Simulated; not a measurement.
# CeO3V, PBE with spin-orbit coupling: a self-consistent calculation at fixed positions

Program: an electronic-structure code (development build), plane waves with its own PAW datasets. The cell is strained, with displaced atoms. It was generated, and needn't be a real material.

## Input

Lengths are in Å, energies in eV and positions fractional. Keys for the starting density, mixing and convergence are left out.

```yaml
crystal:
  lattice:
    - [3.96817, -0.047283, 0.011203]
    - [-0.047283, 4.03128, -0.039601]
    - [0.011203, -0.039601, 4.127099]
  atoms:
    - { symbol: Ce, position: [0.004681, 0.995022, 0.994676] }
    - { symbol: O, position: [0.496958, 0.507136, 0.997011] }
    - { symbol: O, position: [0.992508, 0.514814, 0.514294] }
    - { symbol: O, position: [0.499926, 0.005782, 0.49832] }
    - { symbol: V, position: [0.49936, 0.499747, 0.501454] }
kpoints:
  mp_grid: { grid: [5, 5, 4], shift: [0.0, 0.0, 0.0] }
magnetization:
  noncollinear: true
  spin_orbit: true
scf:
  occupations: { method: fermi_dirac }
hamiltonian:
  pseudopotentials: { kind: paw_fr }
  xc: pbe
basis:
  ecutwfc: 420
```

## Result

- Free energy: -11202.1516 eV per cell, -2240.4303 eV per atom (its zero depends on the PAW datasets)
- Energy extrapolated to zero smearing: -11201.9883 eV per cell
- Valence electrons: 43
- k-points at the start of the run: 51
- Spin: spinor wavefunctions, with every site's spin moment under 0.01 μB

Electrons near each atom are the smooth valence density's integral over a sphere (radii in Å: Ce 1.40, O 0.95, V 1.40). The spheres may overlap, only waves up to 11 Å⁻¹ are summed, and the values aren't ionic charges.

| Atom | Electrons |
|---|---|
| Ce 1 | 9.16 |
| O 2 | 5.63 |
| O 3 | 5.66 |
| O 4 | 5.65 |
| V 5 | 12.80 |

Long-wave Fourier components of the smooth valence density, as the integral over the cell of the density times exp(-iG·r), in electrons:

| h k l | d, Å | Re | Im |
|---|---|---|---|
| 0 0 1 | 4.127 | -8.22 | 0.84 |
| 0 1 0 | 4.030 | -8.24 | 0.73 |
| 1 0 0 | 3.967 | -8.28 | -0.10 |
| 0 1 -1 | 2.911 | 8.06 | 0.56 |
| 1 0 1 | 2.867 | 7.89 | 0.04 |
| 1 -1 0 | 2.861 | 7.91 | -0.74 |
| 0 1 1 | 2.856 | 7.76 | -0.35 |
| 1 0 -1 | 2.853 | 7.86 | -0.81 |
| 1 1 0 | 2.794 | 7.62 | 0.30 |
| 1 -1 1 | 2.371 | 7.15 | 0.65 |
| 1 -1 -1 | 2.332 | 6.85 | 0.77 |
| 1 1 -1 | 2.324 | 6.90 | -0.36 |
| 1 1 1 | 2.303 | 6.77 | -0.49 |
| 0 0 2 | 2.063 | 17.0 | -0.36 |

A later search on this cell and these settings reached a state 50 meV per atom lower, so the state above isn't the ground state. An open f shell has many self-consistent states, and a run often ends in a higher one.
